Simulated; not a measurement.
# W4Rb4, a composed functional: a self-consistent calculation at fixed positions

Program: an electronic-structure code (development build), plane waves with its own PAW datasets. The cell is a known structure type with other elements put in, at an estimated volume. It was generated, and needn't be a real material.

## Input

Lengths are in Å, energies in eV and positions fractional. Keys for the starting density, mixing and convergence are left out.

```yaml
crystal:
  lattice:
    - [7.658569, 0.0, 0.0]
    - [0.0, 7.040366, 0.0]
    - [0.0, 0.0, 3.987529]
  atoms:
    - { symbol: W, position: [0.175, 0.0, 0.25] }
    - { symbol: W, position: [0.825, 0.0, 0.75] }
    - { symbol: W, position: [0.675, 0.5, 0.75] }
    - { symbol: W, position: [0.325, 0.5, 0.25] }
    - { symbol: Rb, position: [0.62, 0.2, 0.25] }
    - { symbol: Rb, position: [0.38, 0.8, 0.75] }
    - { symbol: Rb, position: [0.12, 0.3, 0.75] }
    - { symbol: Rb, position: [0.88, 0.7, 0.25] }
kpoints:
  mp_grid: { grid: [3, 3, 5], shift: [0.5, 0.5, 0.5] }
magnetization:
  spin_polarized: false
scf:
  occupations: { method: fermi_dirac }
  lower_state_search: "off"
hamiltonian:
  pseudopotentials: { kind: paw }
  xc:
    exchange: { pbe: { weight: 1.0, kappa: 0.706, mu: 0.1011 } }
    correlation: lyp
basis:
  ecutwfc: 420
```

## Result

- Free energy: -53526.9793 eV per cell, -6690.8724 eV per atom (its zero depends on the PAW datasets)
- Energy extrapolated to zero smearing: -53526.7315 eV per cell
- Valence electrons: 92
- k-points at the start of the run: 12
- Spin: not polarised

Electrons near each atom are the smooth valence density's integral over a sphere (radii in Å: W 1.40, Rb 1.40). The spheres may overlap, only waves up to 11 Å⁻¹ are summed, and the values aren't ionic charges.

| Atom | Electrons |
|---|---|
| W 1 | 12.10 |
| W 2 | 12.10 |
| W 3 | 12.10 |
| W 4 | 12.10 |
| Rb 5 | 7.70 |
| Rb 6 | 7.70 |
| Rb 7 | 7.70 |
| Rb 8 | 7.70 |

Long-wave Fourier components of the smooth valence density, as its integral over the cell times exp(-iG·r), in electrons:

| h k l | d, Å | Re | Im |
|---|---|---|---|
| 1 1 0 | 5.183 | 14.3 | 0.00 |
| 1 -1 0 | 5.183 | 14.3 | 0.00 |
| 2 0 0 | 3.829 | -20.2 | 0.00 |
| 1 0 1 | 3.537 | -17.1 | 0.00 |
| 1 0 -1 | 3.537 | 17.1 | 0.00 |
| 0 2 0 | 3.520 | 18.1 | 0.00 |
| 2 1 0 | 3.364 | -17.7 | 0.00 |
| 2 -1 0 | 3.364 | 17.7 | 0.00 |
| 1 2 0 | 3.199 | 7.17 | 0.00 |
| 1 -2 0 | 3.199 | -7.17 | 0.00 |
| 1 1 1 | 3.160 | 12.2 | 0.00 |
| 1 1 -1 | 3.160 | -12.2 | 0.00 |
| 1 -1 1 | 3.160 | -12.2 | 0.00 |
| 1 -1 -1 | 3.160 | 12.2 | 0.00 |

This state isn't known to be the ground state.
